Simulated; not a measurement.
# Mn2TaAg3, PBE with spin-orbit coupling: a self-consistent calculation at fixed positions

Program: an electronic-structure code (development build), plane waves with its own PAW datasets. The cell is a known structure type with other elements put in, at an estimated volume. It was generated, and needn't be a real material.

## Input

Lengths are in Å, energies in eV and positions fractional. Keys for the starting density, mixing and convergence are left out.

```yaml
crystal:
  lattice:
    - [3.04956, 5.281992, 0.0]
    - [-3.04956, 5.281992, 0.0]
    - [0.0, 0.0, 4.101231]
  atoms:
    - { symbol: Mn, position: [0.3333, 0.3334, 0.5] }
    - { symbol: Mn, position: [0.6666, 0.6667, 0.5] }
    - { symbol: Ta, position: [0.0, 0.0, 0.0] }
    - { symbol: Ag, position: [0.5, 0.5, 0.0] }
    - { symbol: Ag, position: [0.5, 0.0, 0.0] }
    - { symbol: Ag, position: [0.0, 0.5, 0.0] }
kpoints:
  mp_grid: { grid: [4, 4, 5], shift: [0.0, 0.0, 0.5] }
magnetization:
  noncollinear: true
  spin_orbit: true
scf:
  occupations: { method: gaussian, width: 0.1968 }
hamiltonian:
  pseudopotentials: { kind: paw_fr }
  xc: pbe
basis:
  ecutwfc: 420
```

## Result

- Free energy: -40520.9718 eV per cell, -6753.4953 eV per atom (its zero depends on the PAW datasets)
- Energy extrapolated to zero smearing: -40520.8116 eV per cell
- Valence electrons: 100
- k-points at the start of the run: 21
- Spin: spinor wavefunctions, with every site's spin moment under 0.01 μB

Electrons near each atom are the smooth valence density's integral over a sphere (radii in Å: Mn 1.40, Ta 1.40, Ag 1.40). The spheres may overlap, only waves up to 11 Å⁻¹ are summed, and the values aren't ionic charges.

| Atom | Electrons |
|---|---|
| Mn 1 | 14.05 |
| Mn 2 | 14.05 |
| Ta 3 | 10.57 |
| Ag 4 | 18.14 |
| Ag 5 | 18.14 |
| Ag 6 | 18.14 |

Long-wave Fourier components of the smooth valence density, as its integral over the cell times exp(-iG·r), in electrons:

| h k l | d, Å | Re | Im |
|---|---|---|---|
| 0 1 0 | 5.282 | -19.5 | 0.00 |
| 1 0 0 | 5.282 | -19.5 | 0.00 |
| 1 1 0 | 5.282 | -19.5 | 0.00 |
| 0 0 1 | 4.101 | 29.5 | 0.00 |
| 0 1 1 | 3.239 | 4.46 | 0.00 |
| 0 1 -1 | 3.239 | 4.46 | 0.00 |
| 1 0 1 | 3.239 | 4.46 | 0.00 |
| 1 0 -1 | 3.239 | 4.46 | 0.00 |
| 1 1 1 | 3.239 | 4.46 | 0.00 |
| 1 1 -1 | 3.239 | 4.46 | 0.00 |
| 1 -1 0 | 3.050 | 14.6 | 0.01 |
| 1 2 0 | 3.050 | 14.6 | -0.01 |
| 2 1 0 | 3.050 | 14.6 | 0.01 |
| 0 2 0 | 2.641 | 29.9 | 0.01 |

This state isn't known to be the ground state.
